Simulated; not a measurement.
# Co2Sn4O6, r2SCAN: a self-consistent calculation at fixed positions

Program: an electronic-structure code (development build), plane waves with its own PAW datasets. The cell is a slab in vacuum. It was generated, and needn't be a real material.

## Input

Lengths are in Å, energies in eV and positions fractional. Keys for the starting density, mixing and convergence are left out.

```yaml
crystal:
  lattice:
    - [3.646768, 0.0, 0.0]
    - [0.02022, 10.740482, 0.0]
    - [0.0, 0.0, 19.34214539]
  atoms:
    - { symbol: Co, position: [0.343593, 0.249543, 0.43945487] }
    - { symbol: Co, position: [0.642161, 0.75235, 0.5582625] }
    - { symbol: Sn, position: [0.797469, 0.081456, 0.55807533] }
    - { symbol: Sn, position: [0.801426, 0.407777, 0.55603757] }
    - { symbol: Sn, position: [0.193519, 0.586308, 0.44077594] }
    - { symbol: Sn, position: [0.208192, 0.914536, 0.43985884] }
    - { symbol: O, position: [0.416505, 0.249541, 0.55782734] }
    - { symbol: O, position: [0.539598, 0.751013, 0.43955313] }
    - { symbol: O, position: [0.877849, 0.095615, 0.44064805] }
    - { symbol: O, position: [0.860122, 0.409649, 0.44121968] }
    - { symbol: O, position: [0.153322, 0.587738, 0.56054513] }
    - { symbol: O, position: [0.122894, 0.906529, 0.55823442] }
kpoints:
  mp_grid: { grid: [5, 2, 1], shift: [0.5, 0.0, 0.0] }
magnetization:
  spin_polarized: false
scf:
  occupations: { method: fermi_dirac }
  lower_state_search: "off"
hamiltonian:
  pseudopotentials: { kind: paw }
  xc: r2scan
efield:
  axis: 3
  dipole_correction: true
basis:
  ecutwfc: 500
```

## Result

- Free energy: -37814.9823 eV per cell, -3151.2485 eV per atom (its zero depends on the PAW datasets)
- Energy extrapolated to zero smearing: -37814.7944 eV per cell
- Valence electrons: 126
- k-points at the start of the run: 6
- Spin: not polarised

Electrons near each atom are the smooth valence density's integral over a sphere (radii in Å: Co 1.39, Sn 1.40, O 0.95). The spheres may overlap, only waves up to 11 Å⁻¹ are summed, and the values aren't ionic charges.

| Atom | Electrons |
|---|---|
| Co 1 | 15.78 |
| Co 2 | 15.76 |
| Sn 3 | 12.05 |
| Sn 4 | 12.07 |
| Sn 5 | 12.07 |
| Sn 6 | 12.09 |
| O 7 | 5.56 |
| O 8 | 5.60 |
| O 9 | 5.52 |
| O 10 | 5.54 |
| O 11 | 5.49 |
| O 12 | 5.53 |

Long-wave Fourier components of the smooth valence density, as its integral over the cell times exp(-iG·r), in electrons:

| h k l | d, Å | Re | Im |
|---|---|---|---|
| 0 0 1 | 19.342 | -116 | -0.71 |
| 0 1 0 | 10.741 | 0.60 | -0.28 |
| 0 0 2 | 9.671 | 88.7 | 1.08 |
| 0 1 1 | 9.390 | -3.17 | 0.48 |
| 0 1 -1 | 9.390 | 2.16 | 0.12 |
| 0 1 2 | 7.187 | 5.45 | -0.66 |
| 0 1 -2 | 7.187 | -4.94 | 0.01 |
| 0 0 3 | 6.447 | -50.3 | -0.92 |
| 0 1 3 | 5.528 | -7.22 | 0.77 |
| 0 1 -3 | 5.528 | 7.38 | -0.10 |
| 0 2 0 | 5.370 | -11.2 | 1.04 |
| 0 2 1 | 5.175 | 10.2 | -0.87 |
| 0 2 -1 | 5.175 | 10.8 | -1.19 |
| 0 0 4 | 4.835 | 9.20 | 0.23 |

This state isn't known to be the ground state.
